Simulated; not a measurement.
# DyCl4, PBE: a self-consistent calculation at fixed positions

Program: an electronic-structure code (development build), plane waves with its own PAW datasets. The system is an isolated atom, molecule or cluster in a periodic box.

## Input

Lengths are in Å, energies in eV and positions fractional. Keys for the starting density, mixing and convergence are left out.

```yaml
crystal:
  lattice:
    - [12.288538, 0.0, 0.0]
    - [0.0, 14.661911, 0.0]
    - [0.0, 0.0, 13.661202]
  atoms:
    - { symbol: Dy, position: [0.497059356, 0.494670805, 0.501655497], spin: 5 }
    - { symbol: Cl, position: [0.496773783, 0.306127293, 0.45534581] }
    - { symbol: Cl, position: [0.365251861, 0.462234821, 0.671448288] }
    - { symbol: Cl, position: [0.493983377, 0.693872707, 0.550171844] }
    - { symbol: Cl, position: [0.634748139, 0.541803285, 0.328551712] }
kpoints:
  mp_grid: { grid: [1, 1, 1], shift: [0.0, 0.0, 0.0] }
magnetization:
  spin_polarized: true
scf:
  occupations: { method: fermi_dirac }
hamiltonian:
  pseudopotentials: { kind: paw }
  xc: pbe
basis:
  ecutwfc: 420
```

## Result

- Free energy: -14927.8658 eV per cell, -2985.5732 eV per atom (its zero depends on the PAW datasets)
- Energy extrapolated to zero smearing: -14927.7180 eV per cell
- Valence electrons: 48
- k-points at the start of the run: 1
- Spin: collinear
- Total spin moment of the cell: about 5.9 μB

Electrons near each atom are the smooth valence density's integral over a sphere (radii in Å: Dy 1.40, Cl 1.28). The spheres may overlap, only waves up to 11 Å⁻¹ are summed, and the values aren't ionic charges. The spin moments are the program's own, from other spheres that don't overlap.

| Atom | Electrons | Spin moment, μB |
|---|---|---|
| Dy 1 | 17.45 | 4.66 |
| Cl 2 | 6.05 | 0.21 |
| Cl 3 | 6.04 | 0.24 |
| Cl 4 | 6.01 | 0.32 |
| Cl 5 | 6.02 | 0.30 |

Long-wave Fourier components of the smooth valence density, as its integral over the cell times exp(-iG·r), in electrons:

| h k l | d, Å | Re | Im |
|---|---|---|---|
| 0 1 0 | 14.662 | -37.0 | -0.47 |
| 0 0 1 | 13.661 | -38.5 | 0.42 |
| 1 0 0 | 12.289 | -41.5 | -0.75 |
| 0 1 1 | 9.995 | 28.1 | 0.31 |
| 0 1 -1 | 9.995 | 29.6 | 0.92 |
| 1 1 0 | 9.418 | 28.9 | 1.03 |
| 1 -1 0 | 9.418 | 33.7 | -0.02 |
| 1 0 1 | 9.136 | 43.9 | 0.30 |
| 1 0 -1 | 9.136 | 26.1 | 1.12 |
| 1 1 1 | 7.754 | -31.5 | -0.61 |
| 1 1 -1 | 7.754 | -18.1 | -1.58 |
| 1 -1 1 | 7.754 | -36.9 | 0.24 |
| 1 -1 -1 | 7.754 | -16.9 | 0.08 |
| 0 2 0 | 7.331 | 18.8 | 0.91 |

This state isn't known to be the ground state.
